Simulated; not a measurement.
# As4NiClF6, PBE: a self-consistent calculation at fixed positions

Program: an electronic-structure code (development build), plane waves with its own PAW datasets. The cell is a known structure type with other elements put in, at an estimated volume. It was generated, and needn't be a real material.

## Input

Lengths are in Å, energies in eV and positions fractional. Keys for the starting density, mixing and convergence are left out.

```yaml
crystal:
  lattice:
    - [5.098187, 0.0, 0.0]
    - [-2.549094, 4.415164, 0.0]
    - [0.0, 0.0, 8.632332]
  atoms:
    - { symbol: As, position: [0.33333, 0.66667, 0.29528] }
    - { symbol: As, position: [0.66667, 0.33333, 0.29528] }
    - { symbol: As, position: [0.33333, 0.66667, 0.70472] }
    - { symbol: As, position: [0.66667, 0.33333, 0.70472] }
    - { symbol: Ni, position: [0.0, 0.0, 0.0] }
    - { symbol: Cl, position: [0.0, 0.0, 0.5] }
    - { symbol: F, position: [0.5, 0.5, 0.1861] }
    - { symbol: F, position: [0.0, 0.5, 0.1861] }
    - { symbol: F, position: [0.5, 0.0, 0.1861] }
    - { symbol: F, position: [0.5, 0.5, 0.8139] }
    - { symbol: F, position: [0.5, 0.0, 0.8139] }
    - { symbol: F, position: [0.0, 0.5, 0.8139] }
kpoints:
  mp_grid: { grid: [4, 4, 2], shift: [0.0, 0.0, 0.5] }
magnetization:
  spin_polarized: false
scf:
  occupations: { method: fermi_dirac, width: 0.0227 }
  lower_state_search: "off"
hamiltonian:
  pseudopotentials: { kind: paw }
  xc: pbe
basis:
  ecutwfc: 420
```

## Result

- Free energy: -31170.0734 eV per cell, -2597.5061 eV per atom (its zero depends on the PAW datasets)
- Energy extrapolated to zero smearing: -31170.0604 eV per cell
- Valence electrons: 127
- k-points at the start of the run: 4
- Spin: not polarised

Electrons near each atom are the smooth valence density's integral over a sphere (radii in Å: As 1.40, Ni 1.38, Cl 1.28, F 0.96). The spheres may overlap, only waves up to 11 Å⁻¹ are summed, and the values aren't ionic charges.

| Atom | Electrons |
|---|---|
| As 1 | 15.45 |
| As 2 | 15.45 |
| As 3 | 15.45 |
| As 4 | 15.45 |
| Ni 5 | 17.09 |
| Cl 6 | 6.07 |
| F 7 | 6.90 |
| F 8 | 6.90 |
| F 9 | 6.90 |
| F 10 | 6.90 |
| F 11 | 6.90 |
| F 12 | 6.90 |

Long-wave Fourier components of the smooth valence density, as its integral over the cell times exp(-iG·r), in electrons:

| h k l | d, Å | Re | Im |
|---|---|---|---|
| 0 0 1 | 8.632 | 10.7 | 0.00 |
| 0 1 0 | 4.415 | -15.3 | 0.00 |
| 1 0 0 | 4.415 | -15.3 | 0.00 |
| 1 -1 0 | 4.415 | -15.3 | 0.00 |
| 0 0 2 | 4.316 | -44.1 | 0.00 |
| 0 1 1 | 3.931 | 12.4 | 0.00 |
| 0 1 -1 | 3.931 | 12.4 | 0.00 |
| 1 0 1 | 3.931 | 12.4 | 0.00 |
| 1 0 -1 | 3.931 | 12.4 | 0.00 |
| 1 -1 1 | 3.931 | 12.4 | 0.00 |
| 1 -1 -1 | 3.931 | 12.4 | 0.00 |
| 0 1 2 | 3.086 | 41.8 | 0.00 |
| 0 1 -2 | 3.086 | 41.8 | 0.00 |
| 1 0 2 | 3.086 | 41.8 | 0.00 |

This state isn't known to be the ground state.
